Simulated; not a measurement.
# As8Pd2P2Na2, r2SCAN: a self-consistent calculation at fixed positions

Program: an electronic-structure code (development build), plane waves with its own PAW datasets. The cell is a known structure type with other elements put in, at an estimated volume. It was generated, and needn't be a real material.

## Input

Lengths are in Å, energies in eV and positions fractional. Keys for the starting density, mixing and convergence are left out.

```yaml
crystal:
  lattice:
    - [0.0, 7.269067, 0.0]
    - [7.269067, 0.0, 0.0]
    - [3.634533, 3.634533, -6.08332]
  atoms:
    - { symbol: As, position: [0.29176, 0.491, 0.71724] }
    - { symbol: As, position: [0.491, 0.991, 0.71724] }
    - { symbol: As, position: [0.991, 0.79176, 0.71724] }
    - { symbol: As, position: [0.79176, 0.29176, 0.71724] }
    - { symbol: As, position: [0.20824, 0.70824, 0.28276] }
    - { symbol: As, position: [0.009, 0.20824, 0.28276] }
    - { symbol: As, position: [0.509, 0.009, 0.28276] }
    - { symbol: As, position: [0.70824, 0.509, 0.28276] }
    - { symbol: Pd, position: [0.0, 0.5, 0.0] }
    - { symbol: Pd, position: [0.5, 0.0, 0.0] }
    - { symbol: P, position: [0.25, 0.75, 0.5] }
    - { symbol: P, position: [0.75, 0.25, 0.5] }
    - { symbol: Na, position: [0.25, 0.25, 0.5] }
    - { symbol: Na, position: [0.75, 0.75, 0.5] }
kpoints:
  mp_grid: { grid: [3, 3, 3], shift: [0.0, 0.0, 0.0] }
magnetization:
  spin_polarized: false
scf:
  occupations: { method: fermi_dirac, width: 0.1009 }
  lower_state_search: "off"
hamiltonian:
  pseudopotentials: { kind: paw }
  xc: r2scan
total_charge: 1
basis:
  ecutwfc: 500
```

## Result

- Free energy: -57384.6183 eV per cell, -4098.9013 eV per atom (its zero depends on the PAW datasets)
- Energy extrapolated to zero smearing: -57384.4705 eV per cell
- Valence electrons: 183
- k-points at the start of the run: 6
- Spin: not polarised

Electrons near each atom are the smooth valence density's integral over a sphere (radii in Å: As 1.40, Pd 1.40, P 1.39, Na 1.40). The spheres may overlap, only waves up to 11 Å⁻¹ are summed, and the values aren't ionic charges.

| Atom | Electrons |
|---|---|
| As 1 | 14.36 |
| As 2 | 14.36 |
| As 3 | 14.36 |
| As 4 | 14.36 |
| As 5 | 14.36 |
| As 6 | 14.36 |
| As 7 | 14.36 |
| As 8 | 14.36 |
| Pd 9 | 17.73 |
| Pd 10 | 17.73 |
| P 11 | 6.19 |
| P 12 | 6.19 |
| Na 13 | 8.28 |
| Na 14 | 8.28 |

Long-wave Fourier components of the smooth valence density, as its integral over the cell times exp(-iG·r), in electrons:

| h k l | d, Å | Re | Im |
|---|---|---|---|
| 0 0 1 | 6.083 | -13.6 | 0.00 |
| 1 1 1 | 5.140 | -57.2 | 0.00 |
| 1 -1 0 | 5.140 | -57.2 | 0.00 |
| 1 1 2 | 3.926 | -30.2 | 0.00 |
| 1 -1 1 | 3.926 | -30.2 | 0.00 |
| 1 -1 -1 | 3.926 | -30.2 | 0.00 |
| 1 1 0 | 3.926 | -30.2 | 0.00 |
| 0 2 1 | 3.635 | 17.5 | 0.00 |
| 2 0 1 | 3.635 | 17.5 | 0.00 |
| 1 2 1 | 3.141 | 40.1 | 0.00 |
| 1 2 2 | 3.141 | 40.1 | 0.00 |
| 1 -2 0 | 3.141 | -40.1 | 0.00 |
| 1 -2 -1 | 3.141 | -40.1 | 0.00 |
| 2 1 1 | 3.141 | -40.1 | 0.00 |

This state isn't known to be the ground state.
